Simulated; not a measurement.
# Ge3Au3Mn3, PBE: a self-consistent calculation at fixed positions

Program: an electronic-structure code (development build), plane waves with its own PAW datasets. The cell is a known structure type with other elements put in, then strained and with its atoms displaced. It was generated, and needn't be a real material.

## Input

Lengths are in Å, energies in eV and positions fractional. Keys for the starting density, mixing and convergence are left out.

```yaml
crystal:
  lattice:
    - [3.306863, 6.172988, -0.215519]
    - [-3.328968, 6.18575, -0.255528]
    - [0.021557, -0.146528, 3.650713]
  atoms:
    - { symbol: Ge, position: [0.317103, 0.305704, 0.960941] }
    - { symbol: Ge, position: [0.626013, 0.751167, 0.987734] }
    - { symbol: Ge, position: [0.031684, 0.952475, 0.530013] }
    - { symbol: Au, position: [0.26657, 0.760033, 0.961756] }
    - { symbol: Au, position: [0.749703, 0.949702, 0.010692] }
    - { symbol: Au, position: [0.988554, 0.277777, 0.972919] }
    - { symbol: Mn, position: [0.623135, 0.406479, 0.557858] }
    - { symbol: Mn, position: [0.389339, 0.010072, 0.479282] }
    - { symbol: Mn, position: [0.001191, 0.598058, 0.532705] }
kpoints:
  mp_grid: { grid: [3, 3, 5], shift: [0.5, 0.0, 0.5] }
magnetization:
  spin_polarized: false
scf:
  occupations: { method: fermi_dirac }
  lower_state_search: "off"
hamiltonian:
  pseudopotentials: { kind: paw }
  xc: pbe
basis:
  ecutwfc: 420
```

## Result

- Free energy: -64020.7418 eV per cell, -7113.4158 eV per atom (its zero depends on the PAW datasets)
- Energy extrapolated to zero smearing: -64020.4691 eV per cell
- Valence electrons: 144
- k-points at the start of the run: 23
- Spin: not polarised

Electrons near each atom are the smooth valence density's integral over a sphere (radii in Å: Ge 1.40, Au 1.40, Mn 1.40). The spheres may overlap, only waves up to 11 Å⁻¹ are summed, and the values aren't ionic charges.

| Atom | Electrons |
|---|---|
| Ge 1 | 13.08 |
| Ge 2 | 14.03 |
| Ge 3 | 13.63 |
| Au 4 | 18.25 |
| Au 5 | 18.37 |
| Au 6 | 17.99 |
| Mn 7 | 14.03 |
| Mn 8 | 14.52 |
| Mn 9 | 14.28 |

Long-wave Fourier components of the smooth valence density, as its integral over the cell times exp(-iG·r), in electrons:

| h k l | d, Å | Re | Im |
|---|---|---|---|
| 1 1 0 | 6.165 | -4.64 | -4.94 |
| 0 1 0 | 5.850 | 12.8 | 9.21 |
| 1 0 0 | 5.836 | 6.61 | -3.00 |
| 0 0 1 | 3.642 | 16.8 | 15.1 |
| 1 2 0 | 3.499 | -7.55 | 6.78 |
| 2 1 0 | 3.489 | 1.34 | -0.39 |
| 1 -1 0 | 3.318 | -0.38 | 1.86 |
| 1 1 -1 | 3.249 | -10.5 | -7.29 |
| 0 1 -1 | 3.160 | 2.80 | 8.31 |
| 1 0 -1 | 3.127 | -6.93 | -1.27 |
| 2 2 0 | 3.083 | 16.5 | -10.5 |
| 1 0 1 | 3.054 | -2.91 | 3.86 |
| 1 1 1 | 3.034 | -9.11 | 3.96 |
| 0 1 1 | 3.028 | 4.77 | -4.42 |

This state isn't known to be the ground state.
